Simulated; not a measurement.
# O8V4Cr4, PBE +U: a self-consistent calculation at fixed positions

Program: an electronic-structure code (development build), plane waves with its own PAW datasets. The cell is a known structure type with other elements put in, at an estimated volume. It was generated, and needn't be a real material.

## Input

Lengths are in Å, energies in eV and positions fractional. Keys for the starting density, mixing and convergence are left out.

```yaml
crystal:
  lattice:
    - [6.15639717, 0.0, 0.0]
    - [-1.53909929, 2.66580179, 0.0]
    - [0.0, 0.0, 11.61196059]
  atoms:
    - { symbol: O, position: [0.16665, 0.6667, 0.0892] }
    - { symbol: O, position: [0.66665, 0.6667, 0.0892] }
    - { symbol: O, position: [0.3333, 0.3333, 0.5892] }
    - { symbol: O, position: [0.8333, 0.3333, 0.5892] }
    - { symbol: O, position: [0.16665, 0.6667, 0.4108] }
    - { symbol: O, position: [0.66665, 0.6667, 0.4108] }
    - { symbol: O, position: [0.33335, 0.3334, 0.9108] }
    - { symbol: O, position: [0.83335, 0.3334, 0.9108] }
    - { symbol: V, position: [0.16665, 0.6667, 0.25], spin: -2.0 }
    - { symbol: V, position: [0.66665, 0.6667, 0.25], spin: 2.0 }
    - { symbol: V, position: [0.3333, 0.3333, 0.75], spin: 2.0 }
    - { symbol: V, position: [0.8333, 0.3333, 0.75], spin: -2.0 }
    - { symbol: Cr, position: [0.0, 0.0, 0.0], spin: 3.0 }
    - { symbol: Cr, position: [0.5, 0.0, 0.0], spin: 3.0 }
    - { symbol: Cr, position: [0.0, 0.0, 0.5], spin: 3.0 }
    - { symbol: Cr, position: [0.5, 0.0, 0.5], spin: 3.0 }
kpoints:
  mp_grid: { grid: [4, 7, 2], shift: [0.0, 0.0, 0.0] }
magnetization:
  spin_polarized: true
scf:
  occupations: { method: fermi_dirac }
hamiltonian:
  pseudopotentials: { kind: paw }
  xc: pbe
  hubbard:
    projectors: all-electron-ortho-atomic
    sites:
      - { species: Cr, l: d, u: 4.12, j: 0.91 }
      - { species: V, l: d, u: 6.29, j: 0.76 }
basis:
  ecutwfc: 420
```

## Result

- Free energy: -29686.1138 eV per cell, -1855.3821 eV per atom (its zero depends on the PAW datasets)
- Energy extrapolated to zero smearing: -29686.0728 eV per cell
- Valence electrons: 156
- k-points at the start of the run: 30
- Spin: collinear
- Total spin moment of the cell: about 12.0 μB

Electrons near each atom are the smooth valence density's integral over a sphere (radii in Å: O 0.95, V 1.40, Cr 1.40). The spheres may overlap, only waves up to 11 Å⁻¹ are summed, and the values aren't ionic charges. The spin moments are the program's own, from other spheres that don't overlap.

| Atom | Electrons | Spin moment, μB |
|---|---|---|
| O 1 | 5.80 | 0.02 |
| O 2 | 5.80 | -0.03 |
| O 3 | 5.80 | -0.03 |
| O 4 | 5.80 | 0.02 |
| O 5 | 5.80 | 0.02 |
| O 6 | 5.80 | -0.03 |
| O 7 | 5.80 | -0.03 |
| O 8 | 5.80 | 0.02 |
| V 9 | 12.59 | -1.92 |
| V 10 | 12.59 | 1.90 |
| V 11 | 12.59 | 1.90 |
| V 12 | 12.59 | -1.92 |
| Cr 13 | 13.62 | 2.43 |
| Cr 14 | 13.63 | 2.57 |
| Cr 15 | 13.62 | 2.43 |
| Cr 16 | 13.63 | 2.57 |

Long-wave Fourier components of the smooth valence density, as its integral over the cell times exp(-iG·r), in electrons:

| h k l | d, Å | Re | Im |
|---|---|---|---|
| 0 0 2 | 5.806 | 23.1 | 0.00 |
| 0 0 4 | 2.903 | 47.5 | 0.00 |
| 0 1 0 | 2.666 | 2.51 | 0.00 |
| 2 0 0 | 2.666 | 2.32 | -0.01 |
| 2 -1 0 | 2.666 | 2.49 | -0.01 |
| 0 1 1 | 2.598 | 40.6 | 0.00 |
| 0 1 -1 | 2.598 | -40.6 | 0.00 |
| 2 0 1 | 2.598 | -40.9 | -0.01 |
| 2 0 -1 | 2.598 | 40.9 | 0.01 |
| 2 -1 1 | 2.598 | 40.6 | 0.01 |
| 2 -1 -1 | 2.598 | -40.6 | -0.01 |
| 1 0 4 | 2.550 | -0.02 | 0.00 |
| 1 0 -4 | 2.550 | -0.02 | 0.00 |
| 0 1 2 | 2.423 | 39.1 | 0.00 |

A later search on this cell and these settings reached a state 6.6 meV per atom lower, so the state above isn't the ground state.
